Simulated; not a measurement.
# S8Er4Cu4, PBE: a self-consistent calculation at fixed positions

Program: an electronic-structure code (development build), plane waves with its own PAW datasets. The cell is a known structure type with other elements put in, then strained and with its atoms displaced. It was generated, and needn't be a real material.

## Input

Lengths are in Å, energies in eV and positions fractional. Keys for the starting density, mixing and convergence are left out.

```yaml
crystal:
  lattice:
    - [13.898721, 0.015222, 0.095933]
    - [0.004516, 4.113731, 0.027404]
    - [0.044971, 0.043304, 6.232679]
  atoms:
    - { symbol: S, position: [0.469737, 0.19833, 0.788004] }
    - { symbol: S, position: [0.029199, 0.741973, 0.297328] }
    - { symbol: S, position: [0.957673, 0.285491, 0.744318] }
    - { symbol: S, position: [0.554535, 0.769208, 0.234075] }
    - { symbol: Er, position: [0.153605, 0.271852, 0.520161] }
    - { symbol: Er, position: [0.357026, 0.797874, 0.024638] }
    - { symbol: Er, position: [0.654682, 0.280873, 0.990911] }
    - { symbol: Er, position: [0.843573, 0.707585, 0.528993] }
    - { symbol: Cu, position: [0.466788, 0.286825, 0.410037] }
    - { symbol: Cu, position: [0.063878, 0.766181, 0.889556] }
    - { symbol: Cu, position: [0.943033, 0.229455, 0.128975] }
    - { symbol: Cu, position: [0.557973, 0.714396, 0.610025] }
    - { symbol: S, position: [0.3012, 0.156056, 0.257918] }
    - { symbol: S, position: [0.200767, 0.796003, 0.737968] }
    - { symbol: S, position: [0.773954, 0.249288, 0.287471] }
    - { symbol: S, position: [0.707894, 0.769588, 0.750406] }
kpoints:
  mp_grid: { grid: [2, 5, 3], shift: [0.0, 0.0, 0.5] }
magnetization:
  spin_polarized: false
scf:
  occupations: { method: fermi_dirac }
  lower_state_search: "off"
hamiltonian:
  pseudopotentials: { kind: paw }
  xc: pbe
basis:
  ecutwfc: 420
```

## Result

- Free energy: -82077.6306 eV per cell, -5129.8519 eV per atom (its zero depends on the PAW datasets)
- Energy extrapolated to zero smearing: -82076.4481 eV per cell
- Valence electrons: 212
- k-points at the start of the run: 16
- Spin: not polarised

Electrons near each atom are the smooth valence density's integral over a sphere (radii in Å: S 1.32, Er 1.40, Cu 1.40). The spheres may overlap, only waves up to 11 Å⁻¹ are summed, and the values aren't ionic charges.

| Atom | Electrons |
|---|---|
| S 1 | 5.33 |
| S 2 | 5.25 |
| S 3 | 5.29 |
| S 4 | 5.30 |
| Er 5 | 20.01 |
| Er 6 | 20.15 |
| Er 7 | 20.04 |
| Er 8 | 20.08 |
| Cu 9 | 18.31 |
| Cu 10 | 18.46 |
| Cu 11 | 18.24 |
| Cu 12 | 18.49 |
| S 13 | 5.58 |
| S 14 | 5.59 |
| S 15 | 5.42 |
| S 16 | 5.60 |

Long-wave Fourier components of the smooth valence density, as the integral over the cell of the density times exp(-iG·r), in electrons:

| h k l | d, Å | Re | Im |
|---|---|---|---|
| 1 0 0 | 13.898 | -2.95 | 4.82 |
| 2 0 0 | 6.949 | 29.6 | -6.75 |
| 0 0 1 | 6.232 | -4.34 | 4.59 |
| 1 0 1 | 5.716 | 2.83 | 0.55 |
| 1 0 -1 | 5.657 | 4.45 | -4.98 |
| 2 0 1 | 4.672 | 29.0 | -0.65 |
| 3 0 0 | 4.633 | -6.49 | -0.24 |
| 2 0 -1 | 4.607 | -30.8 | 5.40 |
| 0 1 0 | 4.113 | -4.11 | -0.04 |
| 1 1 0 | 3.946 | 4.52 | -11.8 |
| 1 -1 0 | 3.942 | -0.09 | -11.7 |
| 3 0 1 | 3.743 | 90.7 | -15.6 |
| 3 0 -1 | 3.693 | 82.0 | 2.75 |
| 2 1 0 | 3.543 | -11.5 | 5.26 |

This state isn't known to be the ground state. Spin polarisation was switched off, and a magnetic state may lie much lower.
